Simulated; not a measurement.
# Ge4Ir4Ce4, PBE: a self-consistent calculation at fixed positions

Program: an electronic-structure code (development build), plane waves with its own PAW datasets. The cell is disordered. It was generated, and needn't be a real material.

## Input

Lengths are in Å, energies in eV and positions fractional. Keys for the starting density, mixing and convergence are left out.

```yaml
crystal:
  lattice:
    - [5.869512, -0.623834, 0.248384]
    - [0.138992, 6.691588, -0.044447]
    - [-0.403456, -0.038448, 6.317255]
  atoms:
    - { symbol: Ge, position: [0.121195, 0.189665, 0.098552] }
    - { symbol: Ge, position: [0.587477, 0.221063, 0.641426] }
    - { symbol: Ge, position: [0.234944, 0.052553, 0.782444] }
    - { symbol: Ge, position: [0.971104, 0.285092, 0.724782] }
    - { symbol: Ir, position: [0.5388, 0.125755, 0.109857] }
    - { symbol: Ir, position: [0.898275, 0.638782, 0.713428] }
    - { symbol: Ir, position: [0.372002, 0.952617, 0.4381] }
    - { symbol: Ir, position: [0.599752, 0.885273, 0.781153] }
    - { symbol: Ce, position: [0.312964, 0.521707, 0.519591] }
    - { symbol: Ce, position: [0.878016, 0.971958, 0.409685] }
    - { symbol: Ce, position: [0.799511, 0.485643, 0.282371] }
    - { symbol: Ce, position: [0.239381, 0.719487, 0.052908] }
kpoints:
  mp_grid: { grid: [3, 3, 3], shift: [0.5, 0.0, 0.0] }
magnetization:
  spin_polarized: false
scf:
  occupations: { method: fermi_dirac }
  lower_state_search: "off"
hamiltonian:
  pseudopotentials: { kind: paw }
  xc: pbe
basis:
  ecutwfc: 420
```

## Result

- Free energy: -91223.5661 eV per cell, -7601.9638 eV per atom (its zero depends on the PAW datasets)
- Energy extrapolated to zero smearing: -91223.2174 eV per cell
- Valence electrons: 172
- k-points at the start of the run: 14
- Spin: not polarised

Electrons near each atom are the smooth valence density's integral over a sphere (radii in Å: Ge 1.40, Ir 1.40, Ce 1.40). The spheres may overlap, only waves up to 11 Å⁻¹ are summed, and the values aren't ionic charges.

| Atom | Electrons |
|---|---|
| Ge 1 | 13.17 |
| Ge 2 | 13.54 |
| Ge 3 | 13.59 |
| Ge 4 | 13.46 |
| Ir 5 | 16.00 |
| Ir 6 | 16.06 |
| Ir 7 | 16.28 |
| Ir 8 | 16.20 |
| Ce 9 | 9.52 |
| Ce 10 | 9.57 |
| Ce 11 | 9.50 |
| Ce 12 | 9.51 |

Long-wave Fourier components of the smooth valence density, as its integral over the cell times exp(-iG·r), in electrons:

| h k l | d, Å | Re | Im |
|---|---|---|---|
| 0 1 0 | 6.668 | 31.7 | -14.1 |
| 0 0 1 | 6.328 | -10.3 | 25.2 |
| 1 0 0 | 5.885 | -6.16 | -4.41 |
| 0 1 -1 | 4.627 | 9.02 | -7.94 |
| 1 -1 0 | 4.612 | -26.3 | -11.9 |
| 0 1 1 | 4.554 | 2.17 | -6.19 |
| 1 0 -1 | 4.357 | 12.6 | -13.5 |
| 1 0 1 | 4.263 | -4.92 | -2.25 |
| 1 1 0 | 4.236 | -27.6 | -14.2 |
| 1 -1 -1 | 3.739 | 5.74 | 5.72 |
| 1 -1 1 | 3.716 | 2.85 | 1.63 |
| 1 1 -1 | 3.563 | -10.5 | 11.3 |
| 1 1 1 | 3.479 | -0.80 | -20.6 |
| 0 2 0 | 3.334 | 0.75 | -17.8 |

This state isn't known to be the ground state.
